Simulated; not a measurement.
# SeHg2Cl6, r2SCAN: a self-consistent calculation at fixed positions

Program: an electronic-structure code (development build), plane waves with its own PAW datasets. The cell is a known structure type with other elements put in, at an estimated volume. It was generated, and needn't be a real material.

## Input

Lengths are in Å, energies in eV and positions fractional. Keys for the starting density, mixing and convergence are left out.

```yaml
crystal:
  lattice:
    - [0.0, 4.761238, 4.761238]
    - [4.761238, 0.0, 4.761238]
    - [4.761238, 4.761238, 0.0]
  atoms:
    - { symbol: Se, position: [0.0, 0.0, 0.0] }
    - { symbol: Hg, position: [0.25, 0.25, 0.25] }
    - { symbol: Hg, position: [0.75, 0.75, 0.75] }
    - { symbol: Cl, position: [0.76, 0.24, 0.24] }
    - { symbol: Cl, position: [0.24, 0.76, 0.24] }
    - { symbol: Cl, position: [0.24, 0.76, 0.76] }
    - { symbol: Cl, position: [0.76, 0.24, 0.76] }
    - { symbol: Cl, position: [0.24, 0.24, 0.76] }
    - { symbol: Cl, position: [0.76, 0.76, 0.24] }
kpoints:
  mp_grid: { grid: [4, 4, 4], shift: [0.0, 0.0, 0.0] }
magnetization:
  spin_polarized: false
scf:
  occupations: { method: gaussian, width: 0.1138 }
  lower_state_search: "off"
hamiltonian:
  pseudopotentials: { kind: paw }
  xc: r2scan
basis:
  ecutwfc: 500
```

## Result

- Free energy: -39636.8764 eV per cell, -4404.0974 eV per atom (its zero depends on the PAW datasets)
- Energy extrapolated to zero smearing: -39636.8559 eV per cell
- Valence electrons: 98
- k-points at the start of the run: 8
- Spin: not polarised

Electrons near each atom are the smooth valence density's integral over a sphere (radii in Å: Se 1.40, Hg 1.40, Cl 1.28). The spheres may overlap, only waves up to 11 Å⁻¹ are summed, and the values aren't ionic charges.

| Atom | Electrons |
|---|---|
| Se 1 | 15.33 |
| Hg 2 | 18.30 |
| Hg 3 | 18.30 |
| Cl 4 | 6.21 |
| Cl 5 | 6.21 |
| Cl 6 | 6.21 |
| Cl 7 | 6.21 |
| Cl 8 | 6.21 |
| Cl 9 | 6.21 |

Long-wave Fourier components of the smooth valence density, as its integral over the cell times exp(-iG·r), in electrons:

| h k l | d, Å | Re | Im |
|---|---|---|---|
| 0 0 1 | 5.498 | 15.9 | 0.00 |
| 0 1 0 | 5.498 | 15.9 | 0.00 |
| 1 0 0 | 5.498 | 15.9 | 0.00 |
| 1 1 1 | 5.498 | 15.9 | 0.00 |
| 0 1 1 | 4.761 | -8.72 | 0.00 |
| 1 0 1 | 4.761 | -8.72 | 0.00 |
| 1 1 0 | 4.761 | -8.72 | 0.00 |
| 0 1 -1 | 3.367 | 30.6 | 0.00 |
| 1 0 -1 | 3.367 | 30.6 | 0.00 |
| 1 1 2 | 3.367 | 30.6 | 0.00 |
| 1 2 1 | 3.367 | 30.6 | 0.00 |
| 1 -1 0 | 3.367 | 30.6 | 0.00 |
| 2 1 1 | 3.367 | 30.6 | 0.00 |
| 0 1 2 | 2.871 | 9.94 | 0.00 |

This state isn't known to be the ground state.
